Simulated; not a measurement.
# S4BiAuCu2, PBE: a self-consistent calculation at fixed positions

Program: an electronic-structure code (development build), plane waves with its own PAW datasets. The cell is a known structure type with other elements put in, at an estimated volume. It was generated, and needn't be a real material.

## Input

Lengths are in Å, energies in eV and positions fractional. Keys for the starting density, mixing and convergence are left out.

```yaml
crystal:
  lattice:
    - [0.0, 5.533989, 0.0]
    - [5.533989, 0.0, 0.0]
    - [2.766995, 2.766995, -5.316]
  atoms:
    - { symbol: S, position: [0.4, 0.4, 0.7358] }
    - { symbol: S, position: [0.6, 0.1358, 0.2642] }
    - { symbol: S, position: [0.8642, 0.8642, 0.7358] }
    - { symbol: S, position: [0.1358, 0.6, 0.2642] }
    - { symbol: Bi, position: [0.5, 0.5, 0.0] }
    - { symbol: Au, position: [0.0, 0.0, 0.0] }
    - { symbol: Cu, position: [0.75, 0.25, 0.5], spin: 1, spin_axis: [1.0, 0.0, 0.0] }
    - { symbol: Cu, position: [0.25, 0.75, 0.5], spin: 1, spin_axis: [-0.5, 0.86602, 0.0] }
kpoints:
  mp_grid: { grid: [4, 4, 4], shift: [0.0, 0.0, 0.0] }
magnetization:
  noncollinear: true
  spin_orbit: false
scf:
  occupations: { method: cold, width: 0.0208 }
hamiltonian:
  pseudopotentials: { kind: paw }
  xc: pbe
total_charge: 2
basis:
  ecutwfc: 420
```

## Result

- Free energy: -42421.3875 eV per cell, -5302.6734 eV per atom (its zero depends on the PAW datasets)
- Energy extrapolated to zero smearing: -42421.3876 eV per cell
- Valence electrons: 94
- k-points at the start of the run: 13
- Spin: spinor wavefunctions
- Total spin moment of the cell: about (0.2, 0.4, 0.0) μB

Electrons near each atom are the smooth valence density's integral over a sphere (radii in Å: S 1.32, Bi 1.40, Au 1.40, Cu 1.40). The spheres may overlap, only waves up to 11 Å⁻¹ are summed, and the values aren't ionic charges. The spin moments are the program's own, under a smooth weight round each atom that overlaps its neighbours', so an atom can show some of a neighbour's spin and they needn't add up to the total.

| Atom | Electrons | Spin moment (x, y, z), μB |
|---|---|---|
| S 1 | 5.37 | 0.02, 0.04, 0.00 |
| S 2 | 5.37 | 0.02, 0.04, 0.00 |
| S 3 | 5.37 | 0.02, 0.04, 0.00 |
| S 4 | 5.37 | 0.02, 0.04, 0.00 |
| Bi 5 | 13.22 | 0.00, 0.01, 0.00 |
| Au 6 | 17.66 | 0.03, 0.05, 0.00 |
| Cu 7 | 18.49 | 0.04, 0.07, 0.00 |
| Cu 8 | 18.49 | 0.04, 0.07, 0.00 |

Long-wave Fourier components of the smooth valence density, as its integral over the cell times exp(-iG·r), in electrons:

| h k l | d, Å | Re | Im |
|---|---|---|---|
| 0 0 1 | 5.316 | -8.28 | 0.00 |
| 0 1 0 | 4.909 | 3.03 | 0.00 |
| 0 1 1 | 4.909 | 3.03 | 0.00 |
| 1 0 0 | 4.909 | 3.03 | 0.00 |
| 1 0 1 | 4.909 | 3.03 | 0.00 |
| 1 1 1 | 3.913 | -7.97 | 0.00 |
| 1 -1 0 | 3.913 | -7.97 | 0.00 |
| 1 1 2 | 3.151 | 49.9 | -10.9 |
| 1 1 0 | 3.151 | 49.9 | 10.9 |
| 1 -1 1 | 3.151 | 49.9 | 10.9 |
| 1 -1 -1 | 3.151 | 49.9 | -10.9 |
| 0 1 2 | 2.985 | 4.82 | 0.00 |
| 0 1 -1 | 2.985 | 4.82 | 0.00 |
| 1 0 2 | 2.985 | 4.82 | 0.00 |

This state isn't known to be the ground state.
